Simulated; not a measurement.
# Ca2H2O8, revPBE: a self-consistent calculation at fixed positions

Program: an electronic-structure code (development build), plane waves with its own PAW datasets. The cell is a known structure type with other elements put in, then strained and with its atoms displaced. It was generated, and needn't be a real material.

## Input

Lengths are in Å, energies in eV and positions fractional. Keys for the starting density, mixing and convergence are left out.

```yaml
crystal:
  lattice:
    - [-0.015562, 5.021411, 0.070318]
    - [5.176585, -0.015562, 0.052882]
    - [2.523151, 2.426652, -5.468173]
  atoms:
    - { symbol: Ca, position: [0.886684, 0.640609, 0.737972] }
    - { symbol: Ca, position: [0.129076, 0.365972, 0.24736] }
    - { symbol: H, position: [0.373674, 0.131114, 0.752628] }
    - { symbol: H, position: [0.635482, 0.865756, 0.249564] }
    - { symbol: O, position: [0.221177, 0.360055, 0.578998] }
    - { symbol: O, position: [0.853995, 0.223043, 0.082358] }
    - { symbol: O, position: [0.706233, 0.055866, 0.558492] }
    - { symbol: O, position: [0.565066, 0.730758, 0.08086] }
    - { symbol: O, position: [0.780912, 0.629042, 0.422602] }
    - { symbol: O, position: [0.131073, 0.791255, 0.934164] }
    - { symbol: O, position: [0.300554, 0.933456, 0.415187] }
    - { symbol: O, position: [0.452034, 0.297875, 0.900624] }
kpoints:
  mp_grid: { grid: [4, 4, 3], shift: [0.0, 0.5, 0.0] }
magnetization:
  spin_polarized: false
scf:
  occupations: { method: fermi_dirac }
  lower_state_search: "off"
hamiltonian:
  pseudopotentials: { kind: paw }
  xc: revpbe
basis:
  ecutwfc: 420
```

## Result

- Free energy: -8198.6446 eV per cell, -683.2204 eV per atom (its zero depends on the PAW datasets)
- Energy extrapolated to zero smearing: -8198.2960 eV per cell
- Valence electrons: 70
- k-points at the start of the run: 24
- Spin: not polarised

Electrons near each atom are the smooth valence density's integral over a sphere (radii in Å: Ca 1.40, H 0.66, O 0.95). The spheres may overlap, only waves up to 11 Å⁻¹ are summed, and the values aren't ionic charges.

| Atom | Electrons |
|---|---|
| Ca 1 | 8.62 |
| Ca 2 | 8.62 |
| H 3 | 0.37 |
| H 4 | 0.38 |
| O 5 | 5.28 |
| O 6 | 5.28 |
| O 7 | 5.26 |
| O 8 | 5.26 |
| O 9 | 5.28 |
| O 10 | 5.27 |
| O 11 | 5.28 |
| O 12 | 5.27 |

Long-wave Fourier components of the smooth valence density, as its integral over the cell times exp(-iG·r), in electrons:

| h k l | d, Å | Re | Im |
|---|---|---|---|
| 0 0 1 | 5.527 | -0.94 | -0.76 |
| 0 1 0 | 4.725 | -5.98 | 0.38 |
| 0 1 1 | 4.651 | -6.07 | -0.69 |
| 1 0 0 | 4.620 | 5.62 | 0.39 |
| 1 0 1 | 4.524 | -4.62 | -0.21 |
| 1 -1 0 | 3.615 | -0.09 | -0.30 |
| 1 1 1 | 3.592 | -1.58 | -0.07 |
| 1 1 0 | 3.060 | -12.6 | 0.81 |
| 1 -1 -1 | 3.033 | -13.8 | -1.27 |
| 0 1 -1 | 3.032 | 0.98 | 0.83 |
| 1 -1 1 | 3.018 | 12.5 | 1.25 |
| 1 0 -1 | 3.011 | 0.89 | -0.16 |
| 0 1 2 | 2.973 | 2.31 | 1.85 |
| 1 1 2 | 2.966 | 11.8 | 1.60 |

This state isn't known to be the ground state.
